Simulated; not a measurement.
# O3VHo, PBE: a self-consistent calculation at fixed positions

Program: an electronic-structure code (development build), plane waves with its own PAW datasets. The cell is a known structure type with other elements put in, then strained and with its atoms displaced. It was generated, and needn't be a real material.

## Input

Lengths are in Å, energies in eV and positions fractional. Keys for the starting density, mixing and convergence are left out.

```yaml
crystal:
  lattice:
    - [3.976924, -0.025445, 0.010186]
    - [-0.025445, 3.869685, 0.043777]
    - [0.010186, 0.043777, 3.815193]
  atoms:
    - { symbol: O, position: [0.48722, 0.512965, 0.003869] }
    - { symbol: O, position: [0.020873, 0.475093, 0.499561] }
    - { symbol: O, position: [0.512358, 0.997012, 0.4985] }
    - { symbol: V, position: [0.505039, 0.489393, 0.508608] }
    - { symbol: Ho, position: [0.062099, 0.969589, 0.966211] }
kpoints:
  mp_grid: { grid: [5, 5, 5], shift: [0.5, 0.5, 0.0] }
magnetization:
  spin_polarized: false
scf:
  occupations: { method: fermi_dirac }
  lower_state_search: "off"
hamiltonian:
  pseudopotentials: { kind: paw }
  xc: pbe
basis:
  ecutwfc: 420
```

## Result

- Free energy: -15937.8467 eV per cell, -3187.5693 eV per atom (its zero depends on the PAW datasets)
- Energy extrapolated to zero smearing: -15937.4790 eV per cell
- Valence electrons: 52
- k-points at the start of the run: 63
- Spin: not polarised

Electrons near each atom are the smooth valence density's integral over a sphere (radii in Å: O 0.95, V 1.40, Ho 1.40). The spheres may overlap, only waves up to 11 Å⁻¹ are summed, and the values aren't ionic charges.

| Atom | Electrons |
|---|---|
| O 1 | 5.74 |
| O 2 | 5.69 |
| O 3 | 5.72 |
| V 4 | 13.37 |
| Ho 5 | 18.85 |

Long-wave Fourier components of the smooth valence density, as the integral over the cell of the density times exp(-iG·r), in electrons:

| h k l | d, Å | Re | Im |
|---|---|---|---|
| 1 0 0 | 3.977 | -0.17 | -6.47 |
| 0 1 0 | 3.869 | 0.82 | 2.07 |
| 0 0 1 | 3.814 | 0.67 | 3.64 |
| 1 -1 0 | 2.791 | 14.4 | -5.56 |
| 1 0 1 | 2.760 | 16.1 | -2.92 |
| 1 1 0 | 2.755 | 16.1 | -2.13 |
| 0 1 1 | 2.748 | 15.2 | 6.14 |
| 1 0 -1 | 2.745 | 14.0 | -7.33 |
| 0 1 -1 | 2.686 | 15.9 | 1.49 |
| 1 -1 -1 | 2.266 | 11.5 | -8.19 |
| 1 1 1 | 2.255 | 14.9 | 0.09 |
| 1 -1 1 | 2.239 | 14.0 | -3.69 |
| 1 1 -1 | 2.212 | 13.7 | -4.89 |
| 2 0 0 | 1.988 | 21.1 | -7.70 |

This state isn't known to be the ground state. Spin polarisation was switched off, and a magnetic state may lie much lower.
